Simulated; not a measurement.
# AsSi, a composed functional: a self-consistent calculation at fixed positions

Program: an electronic-structure code (development build), plane waves with its own PAW datasets. The cell is a known structure type with other elements put in, then strained and with its atoms displaced. It was generated, and needn't be a real material.

## Input

Lengths are in Å, energies in eV and positions fractional. Keys for the starting density, mixing and convergence are left out.

```yaml
crystal:
  lattice:
    - [1.878564, 3.213469, 0.001109]
    - [-1.796254, 3.165948, 0.057817]
    - [-0.078324, -2.095943, 3.214121]
  atoms:
    - { symbol: As, position: [0.99501, 0.009473, 0.039954] }
    - { symbol: Si, position: [0.473148, 0.430341, 0.529804] }
kpoints:
  mp_grid: { grid: [6, 6, 6], shift: [0.5, 0.5, 0.5] }
magnetization:
  spin_polarized: false
scf:
  occupations: { method: methfessel_paxton, width: 0.0142 }
  lower_state_search: "off"
hamiltonian:
  pseudopotentials: { kind: paw }
  xc:
    exchange: { pbe: { weight: 1.0, kappa: 0.476, mu: 0.2751 } }
    correlation: lyp
basis:
  ecutwfc: 420
```

## Result

- Free energy: -5511.8139 eV per cell, -2755.9069 eV per atom (its zero depends on the PAW datasets)
- Energy extrapolated to zero smearing: -5511.8139 eV per cell
- Valence electrons: 19
- k-points at the start of the run: 108
- Spin: not polarised

Electrons near each atom are the smooth valence density's integral over a sphere (radii in Å: As 1.40, Si 1.40). The spheres may overlap, only waves up to 11 Å⁻¹ are summed, and the values aren't ionic charges.

| Atom | Electrons |
|---|---|
| As 1 | 14.18 |
| Si 2 | 3.22 |

Long-wave Fourier components of the smooth valence density, as its integral over the cell times exp(-iG·r), in electrons:

| h k l | d, Å | Re | Im |
|---|---|---|---|
| 0 0 1 | 3.232 | 8.99 | -2.40 |
| 1 0 0 | 3.039 | 9.09 | 0.13 |
| 0 1 0 | 3.026 | 9.14 | -1.07 |
| 1 1 -1 | 3.012 | 9.09 | 1.46 |
| 1 0 -1 | 2.704 | 9.72 | 2.88 |
| 1 1 0 | 2.688 | 9.94 | 0.15 |
| 0 1 -1 | 2.597 | 9.45 | 2.11 |
| 0 1 1 | 1.955 | 6.64 | -2.12 |
| 1 0 1 | 1.920 | 6.62 | -1.49 |
| 1 1 -2 | 1.912 | 6.05 | 3.10 |
| 2 1 -1 | 1.861 | 6.36 | 1.64 |
| 1 -1 0 | 1.836 | 6.40 | 0.60 |
| 1 2 -1 | 1.819 | 6.29 | 0.99 |
| 1 0 -2 | 1.675 | 5.13 | 3.06 |

This state isn't known to be the ground state.
